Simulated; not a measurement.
# BPr, PBE: a self-consistent calculation at fixed positions

Program: an electronic-structure code (development build), plane waves with its own PAW datasets. The cell is a known structure type with other elements put in, at an estimated volume. It was generated, and needn't be a real material.

## Input

Lengths are in Å, energies in eV and positions fractional. Keys for the starting density, mixing and convergence are left out.

```yaml
crystal:
  lattice:
    - [0.0, 2.746294, 2.746294]
    - [2.746294, 0.0, 2.746294]
    - [2.746294, 2.746294, 0.0]
  atoms:
    - { symbol: B, position: [0.5, 0.5, 0.5] }
    - { symbol: Pr, position: [0.0, 0.0, 0.0] }
kpoints:
  mp_grid: { grid: [6, 6, 6], shift: [0.0, 0.0, 0.0] }
magnetization:
  spin_polarized: false
scf:
  occupations: { method: fermi_dirac, width: 0.1177 }
  lower_state_search: "off"
hamiltonian:
  pseudopotentials: { kind: paw }
  xc: pbe
basis:
  ecutwfc: 420
```

## Result

- Free energy: -7089.4138 eV per cell, -3544.7069 eV per atom (its zero depends on the PAW datasets)
- Energy extrapolated to zero smearing: -7089.1924 eV per cell
- Valence electrons: 16
- k-points at the start of the run: 16
- Spin: not polarised

Electrons near each atom are the smooth valence density's integral over a sphere (radii in Å: B 1.15, Pr 1.40). The spheres may overlap, only waves up to 11 Å⁻¹ are summed, and the values aren't ionic charges.

| Atom | Electrons |
|---|---|
| B 1 | 2.51 |
| Pr 2 | 10.42 |

Long-wave Fourier components of the smooth valence density, as its integral over the cell times exp(-iG·r), in electrons:

| h k l | d, Å | Re | Im |
|---|---|---|---|
| 0 1 0 | 3.171 | 4.46 | 0.00 |
| 1 0 0 | 3.171 | 4.46 | 0.00 |
| 1 1 1 | 3.171 | 4.46 | 0.00 |
| 0 0 1 | 3.171 | 4.46 | 0.00 |
| 0 1 1 | 2.746 | 6.01 | 0.00 |
| 1 0 1 | 2.746 | 6.01 | 0.00 |
| 1 1 0 | 2.746 | 6.01 | 0.00 |
| 1 1 2 | 1.942 | 2.50 | 0.00 |
| 1 2 1 | 1.942 | 2.50 | 0.00 |
| 1 -1 0 | 1.942 | 2.50 | 0.00 |
| 2 1 1 | 1.942 | 2.50 | 0.00 |
| 0 1 -1 | 1.942 | 2.50 | 0.00 |
| 1 0 -1 | 1.942 | 2.50 | 0.00 |
| 1 -1 1 | 1.656 | 0.98 | 0.00 |

This state isn't known to be the ground state.
